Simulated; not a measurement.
# CaRe, r2SCAN: a self-consistent calculation at fixed positions

Program: an electronic-structure code (development build), plane waves with its own PAW datasets. The cell is a known structure type with other elements put in, at an estimated volume. It was generated, and needn't be a real material.

## Input

Lengths are in Å, energies in eV and positions fractional. Keys for the starting density, mixing and convergence are left out.

```yaml
crystal:
  lattice:
    - [3.365594, 0.0, 0.0]
    - [0.0, 3.365594, 0.0]
    - [0.0, 0.0, 3.365594]
  atoms:
    - { symbol: Ca, position: [0.5, 0.5, 0.5] }
    - { symbol: Re, position: [0.0, 0.0, 0.0] }
kpoints:
  mp_grid: { grid: [5, 5, 5], shift: [0.5, 0.5, 0.5] }
magnetization:
  spin_polarized: false
scf:
  occupations: { method: fermi_dirac, width: 0.0207 }
  lower_state_search: "off"
hamiltonian:
  pseudopotentials: { kind: paw }
  xc: r2scan
basis:
  ecutwfc: 500
```

## Result

- Free energy: -12699.3438 eV per cell, -6349.6719 eV per atom (its zero depends on the PAW datasets)
- Energy extrapolated to zero smearing: -12699.3410 eV per cell
- Valence electrons: 25
- k-points at the start of the run: 10
- Spin: not polarised

Electrons near each atom are the smooth valence density's integral over a sphere (radii in Å: Ca 1.40, Re 1.40). The spheres may overlap, only waves up to 11 Å⁻¹ are summed, and the values aren't ionic charges.

| Atom | Electrons |
|---|---|
| Ca 1 | 8.89 |
| Re 2 | 13.47 |

Long-wave Fourier components of the smooth valence density, as its integral over the cell times exp(-iG·r), in electrons:

| h k l | d, Å | Re | Im |
|---|---|---|---|
| 0 0 1 | 3.366 | 3.02 | 0.00 |
| 0 1 0 | 3.366 | 3.02 | 0.00 |
| 1 0 0 | 3.366 | 3.02 | 0.00 |
| 0 1 1 | 2.380 | 10.6 | 0.00 |
| 0 1 -1 | 2.380 | 10.6 | 0.00 |
| 1 0 1 | 2.380 | 10.6 | 0.00 |
| 1 0 -1 | 2.380 | 10.6 | 0.00 |
| 1 1 0 | 2.380 | 10.6 | 0.00 |
| 1 -1 0 | 2.380 | 10.6 | 0.00 |
| 1 1 1 | 1.943 | 0.81 | 0.00 |
| 1 1 -1 | 1.943 | 0.81 | 0.00 |
| 1 -1 1 | 1.943 | 0.81 | 0.00 |
| 1 -1 -1 | 1.943 | 0.81 | 0.00 |
| 0 0 2 | 1.683 | 5.86 | 0.00 |

This state isn't known to be the ground state.
